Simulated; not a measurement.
# Be5Au, PBE: a self-consistent calculation at fixed positions

Program: an electronic-structure code (development build), plane waves with its own PAW datasets. The cell matches entry 1510596 of the Crystallography Open Database, at 0.973 times its volume per atom.

## Input

Lengths are in Å, energies in eV and positions fractional. Keys for the starting density, mixing and convergence are left out.

```yaml
crystal:
  lattice:
    - [0.0, 3.02099, 3.02099]
    - [3.02099, 0.0, 3.02099]
    - [3.02099, 3.02099, 0.0]
  atoms:
    - { symbol: Be, position: [0.625, 0.625, 0.625] }
    - { symbol: Be, position: [0.125, 0.625, 0.625] }
    - { symbol: Be, position: [0.625, 0.625, 0.125] }
    - { symbol: Be, position: [0.625, 0.125, 0.625] }
    - { symbol: Au, position: [0.0, 0.0, 0.0] }
    - { symbol: Be, position: [0.25, 0.25, 0.25] }
kpoints:
  mp_grid: { grid: [5, 5, 5], shift: [0.0, 0.0, 0.0] }
magnetization:
  spin_polarized: false
scf:
  occupations: { method: fermi_dirac, width: 0.0914 }
  lower_state_search: "off"
hamiltonian:
  pseudopotentials: { kind: paw }
  xc: pbe
basis:
  ecutwfc: 420
```

## Result

- Free energy: -13613.6776 eV per cell, -2268.9463 eV per atom (its zero depends on the PAW datasets)
- Energy extrapolated to zero smearing: -13613.6596 eV per cell
- Valence electrons: 29
- k-points at the start of the run: 10
- Spin: not polarised

Electrons near each atom are the smooth valence density's integral over a sphere (radii in Å: Be 1.31, Au 1.40). The spheres may overlap, only waves up to 11 Å⁻¹ are summed, and the values aren't ionic charges.

| Atom | Electrons |
|---|---|
| Be 1 | 2.50 |
| Be 2 | 2.50 |
| Be 3 | 2.50 |
| Be 4 | 2.50 |
| Au 5 | 18.20 |
| Be 6 | 1.94 |

Long-wave Fourier components of the smooth valence density, as its integral over the cell times exp(-iG·r), in electrons:

| h k l | d, Å | Re | Im |
|---|---|---|---|
| 0 1 0 | 3.488 | 11.8 | 0.47 |
| 1 0 0 | 3.488 | 11.8 | 0.47 |
| 0 0 1 | 3.488 | 11.8 | 0.47 |
| 1 1 1 | 3.488 | 11.8 | -0.47 |
| 0 1 1 | 3.021 | 11.2 | 0.00 |
| 1 0 1 | 3.021 | 11.2 | 0.00 |
| 1 1 0 | 3.021 | 11.2 | 0.00 |
| 1 -1 0 | 2.136 | 7.95 | 0.00 |
| 0 1 -1 | 2.136 | 7.95 | 0.00 |
| 1 0 -1 | 2.136 | 7.95 | 0.00 |
| 1 1 2 | 2.136 | 7.95 | 0.00 |
| 1 2 1 | 2.136 | 7.95 | 0.00 |
| 2 1 1 | 2.136 | 7.95 | 0.00 |
| 1 -1 1 | 1.822 | 5.80 | 0.10 |

This state isn't known to be the ground state.
